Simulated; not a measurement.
# Ru2Ti2O6, a composed functional: a self-consistent calculation at fixed positions

Program: an electronic-structure code (development build), plane waves with its own PAW datasets. The cell is a known structure type with other elements put in, at an estimated volume. It was generated, and needn't be a real material.

## Input

Lengths are in Å, energies in eV and positions fractional. Keys for the starting density, mixing and convergence are left out.

```yaml
crystal:
  lattice:
    - [2.349033, -1.636881, -4.191698]
    - [0.0, 2.86309, -4.191698]
    - [3.135717, 1.636881, 4.191698]
  atoms:
    - { symbol: Ru, position: [0.353, 0.353, 0.059] }
    - { symbol: Ru, position: [0.647, 0.647, 0.941] }
    - { symbol: Ti, position: [0.142, 0.142, 0.426] }
    - { symbol: Ti, position: [0.858, 0.858, 0.574] }
    - { symbol: O, position: [0.555, 0.945, 0.75] }
    - { symbol: O, position: [0.25, 0.555, 0.75] }
    - { symbol: O, position: [0.945, 0.25, 0.75] }
    - { symbol: O, position: [0.445, 0.055, 0.25] }
    - { symbol: O, position: [0.75, 0.445, 0.25] }
    - { symbol: O, position: [0.055, 0.75, 0.25] }
kpoints:
  mp_grid: { grid: [4, 4, 4], shift: [0.0, 0.0, 0.5] }
magnetization:
  spin_polarized: false
scf:
  occupations: { method: fermi_dirac }
  lower_state_search: "off"
hamiltonian:
  pseudopotentials: { kind: paw }
  xc: { exchange: { slater: 0.49, pbe: 0.51 }, correlation: lda }
basis:
  ecutwfc: 420
```

## Result

- Free energy: -20059.6399 eV per cell, -2005.9640 eV per atom (its zero depends on the PAW datasets)
- Energy extrapolated to zero smearing: -20059.5150 eV per cell
- Valence electrons: 92
- k-points at the start of the run: 12
- Spin: not polarised

Electrons near each atom are the smooth valence density's integral over a sphere (radii in Å: Ru 1.40, Ti 1.40, O 0.95). The spheres may overlap, only waves up to 11 Å⁻¹ are summed, and the values aren't ionic charges.

| Atom | Electrons |
|---|---|
| Ru 1 | 15.67 |
| Ru 2 | 15.67 |
| Ti 3 | 11.62 |
| Ti 4 | 11.62 |
| O 5 | 5.78 |
| O 6 | 5.78 |
| O 7 | 5.78 |
| O 8 | 5.78 |
| O 9 | 5.78 |
| O 10 | 5.78 |

Long-wave Fourier components of the smooth valence density, as its integral over the cell times exp(-iG·r), in electrons:

| h k l | d, Å | Re | Im |
|---|---|---|---|
| 0 0 1 | 4.636 | 6.85 | 0.00 |
| 1 0 0 | 4.192 | -3.38 | 0.00 |
| 1 1 -1 | 4.192 | -3.38 | 0.00 |
| 0 1 0 | 4.192 | -3.38 | 0.00 |
| 1 0 -1 | 3.716 | -12.9 | 0.00 |
| 1 1 0 | 3.716 | -12.9 | 0.00 |
| 0 1 -1 | 3.716 | -12.9 | 0.00 |
| 0 1 1 | 2.727 | -24.4 | 0.00 |
| 1 0 1 | 2.727 | -24.4 | 0.00 |
| 1 1 -2 | 2.727 | -24.4 | 0.00 |
| 1 2 -1 | 2.538 | 17.4 | 0.00 |
| 2 1 -1 | 2.538 | 17.4 | 0.00 |
| 1 -1 0 | 2.538 | 17.4 | 0.00 |
| 1 0 -2 | 2.351 | -1.54 | 0.00 |

This state isn't known to be the ground state.
